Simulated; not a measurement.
# C2Cl2O3Pb2, r2SCAN: a self-consistent calculation at fixed positions

Program: an electronic-structure code (development build), plane waves with its own PAW datasets. The cell is a crystal's, with a point defect. It was generated, and needn't be a real material.

## Input

Lengths are in Å, energies in eV and positions fractional. Keys for the starting density, mixing and convergence are left out.

```yaml
crystal:
  lattice:
    - [3.102489, 3.083294, 0.171232]
    - [2.962465, -2.941608, 0.089478]
    - [0.465316, -0.110147, -9.772961]
  atoms:
    - { symbol: C, position: [0.628977, 0.389587, 0.49798] }
    - { symbol: C, position: [0.373144, 0.63621, 0.490821] }
    - { symbol: Cl, position: [0.261733, 0.289126, 0.878599] }
    - { symbol: Cl, position: [0.712563, 0.742671, 0.107765] }
    - { symbol: O, position: [0.770877, 0.329083, 0.61193] }
    - { symbol: O, position: [0.671786, 0.237781, 0.393034] }
    - { symbol: O, position: [0.341491, 0.795943, 0.606714] }
    - { symbol: Pb, position: [0.780609, 0.758358, 0.772611] }
    - { symbol: Pb, position: [0.243563, 0.220336, 0.224996] }
kpoints:
  mp_grid: { grid: [4, 4, 2], shift: [0.0, 0.5, 0.0] }
magnetization:
  spin_polarized: false
scf:
  occupations: { method: fermi_dirac }
  lower_state_search: "off"
hamiltonian:
  pseudopotentials: { kind: paw }
  xc: r2scan
basis:
  ecutwfc: 500
```

## Result

- Free energy: -28217.7723 eV per cell, -3135.3080 eV per atom (its zero depends on the PAW datasets)
- Energy extrapolated to zero smearing: -28217.7706 eV per cell
- Valence electrons: 68
- k-points at the start of the run: 16
- Spin: not polarised

Electrons near each atom are the smooth valence density's integral over a sphere (radii in Å: C 1.06, Cl 1.28, O 0.95, Pb 1.40). The spheres may overlap, only waves up to 11 Å⁻¹ are summed, and the values aren't ionic charges.

| Atom | Electrons |
|---|---|
| C 1 | 5.62 |
| C 2 | 4.30 |
| Cl 3 | 6.18 |
| Cl 4 | 6.16 |
| O 5 | 5.92 |
| O 6 | 6.00 |
| O 7 | 5.79 |
| Pb 8 | 11.72 |
| Pb 9 | 11.66 |

Long-wave Fourier components of the smooth valence density, as its integral over the cell times exp(-iG·r), in electrons:

| h k l | d, Å | Re | Im |
|---|---|---|---|
| 0 0 1 | 9.782 | -7.35 | 4.00 |
| 0 0 2 | 4.891 | -9.14 | -4.91 |
| 1 0 0 | 4.377 | -7.88 | 5.00 |
| 0 1 0 | 4.175 | -3.79 | -4.00 |
| 1 0 -1 | 4.015 | 16.5 | -6.12 |
| 1 0 1 | 3.975 | -3.50 | -1.66 |
| 0 1 1 | 3.868 | -11.3 | 0.81 |
| 0 1 -1 | 3.812 | 18.3 | 5.88 |
| 1 0 -2 | 3.284 | -6.18 | 0.98 |
| 0 0 3 | 3.261 | -9.30 | 2.63 |
| 1 0 2 | 3.240 | -6.07 | 1.74 |
| 0 1 2 | 3.208 | 2.21 | -0.07 |
| 0 1 -2 | 3.144 | -12.2 | 0.24 |
| 1 1 0 | 3.033 | -6.64 | -3.65 |

This state isn't known to be the ground state.
